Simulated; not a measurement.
# Lu4S8Mg2, PBEsol: a self-consistent calculation at fixed positions

Program: an electronic-structure code (development build), plane waves with its own PAW datasets. The cell is a slab in vacuum. It was generated, and needn't be a real material.

## Input

Lengths are in Å, energies in eV and positions fractional. Keys for the starting density, mixing and convergence are left out.

```yaml
crystal:
  lattice:
    - [10.637596, 0.0, 0.0]
    - [-0.159538, -7.551827, 0.0]
    - [0.0, 0.0, 20.15853079]
  atoms:
    - { symbol: Lu, position: [0.739966, 0.375102, 0.45255955] }
    - { symbol: Lu, position: [0.757966, 0.881077, 0.45049834] }
    - { symbol: Lu, position: [0.015224, 0.621424, 0.54548017] }
    - { symbol: Lu, position: [0.502404, 0.105827, 0.54627744] }
    - { symbol: S, position: [0.517687, 0.881735, 0.45023183] }
    - { symbol: S, position: [0.998943, 0.386297, 0.45129221] }
    - { symbol: S, position: [0.764538, 0.102955, 0.54835226] }
    - { symbol: S, position: [0.753538, 0.590513, 0.54685129] }
    - { symbol: S, position: [0.503844, 0.36102, 0.45074217] }
    - { symbol: S, position: [0.995337, 0.863011, 0.44955308] }
    - { symbol: S, position: [0.268129, 0.609343, 0.54827457] }
    - { symbol: S, position: [0.253338, 0.119932, 0.55044692] }
    - { symbol: Mg, position: [0.119266, 0.123826, 0.44956328] }
    - { symbol: Mg, position: [0.37908, 0.619163, 0.45434688] }
kpoints:
  mp_grid: { grid: [2, 3, 1], shift: [0.5, 0.5, 0.0] }
magnetization:
  spin_polarized: false
scf:
  occupations: { method: fermi_dirac }
hamiltonian:
  pseudopotentials: { kind: paw }
  xc: pbesol
basis:
  ecutwfc: 420
efield:
  axis: 3
  dipole_correction: true
```

## Result

- Free energy: -69362.8269 eV per cell, -4954.4876 eV per atom (its zero depends on the PAW datasets)
- Energy extrapolated to zero smearing: -69362.7609 eV per cell
- Valence electrons: 168
- k-points at the start of the run: 3
- Spin: not polarised

Electrons near each atom are the smooth valence density's integral over a sphere (radii in Å: Lu 1.40, S 1.32, Mg 1.40). The spheres may overlap, only waves up to 11 Å⁻¹ are summed, and the values aren't ionic charges.

| Atom | Electrons |
|---|---|
| Lu 1 | 22.90 |
| Lu 2 | 22.89 |
| Lu 3 | 22.75 |
| Lu 4 | 22.77 |
| S 5 | 5.40 |
| S 6 | 5.35 |
| S 7 | 5.26 |
| S 8 | 5.28 |
| S 9 | 5.39 |
| S 10 | 5.41 |
| S 11 | 5.26 |
| S 12 | 5.19 |
| Mg 13 | 9.00 |
| Mg 14 | 9.12 |

Long-wave Fourier components of the smooth valence density, as its integral over the cell times exp(-iG·r), in electrons:

| h k l | d, Å | Re | Im |
|---|---|---|---|
| 0 0 1 | 20.159 | -159 | -6.69 |
| 1 0 0 | 10.635 | -0.46 | 33.5 |
| 0 0 2 | 10.079 | 132 | 12.2 |
| 1 0 1 | 9.406 | 11.8 | -32.1 |
| 1 0 -1 | 9.406 | -10.9 | -31.4 |
| 0 1 0 | 7.552 | 1.33 | 0.28 |
| 1 0 2 | 7.316 | -21.4 | 27.2 |
| 1 0 -2 | 7.316 | 20.5 | 26.0 |
| 0 1 1 | 7.072 | -1.38 | -0.41 |
| 0 1 -1 | 7.072 | -0.78 | -0.22 |
| 0 0 3 | 6.720 | -94.0 | -15.7 |
| 1 -1 0 | 6.220 | -24.5 | -19.3 |
| 1 1 0 | 6.097 | -20.7 | 25.1 |
| 0 1 2 | 6.044 | 1.02 | 0.50 |

This state isn't known to be the ground state.
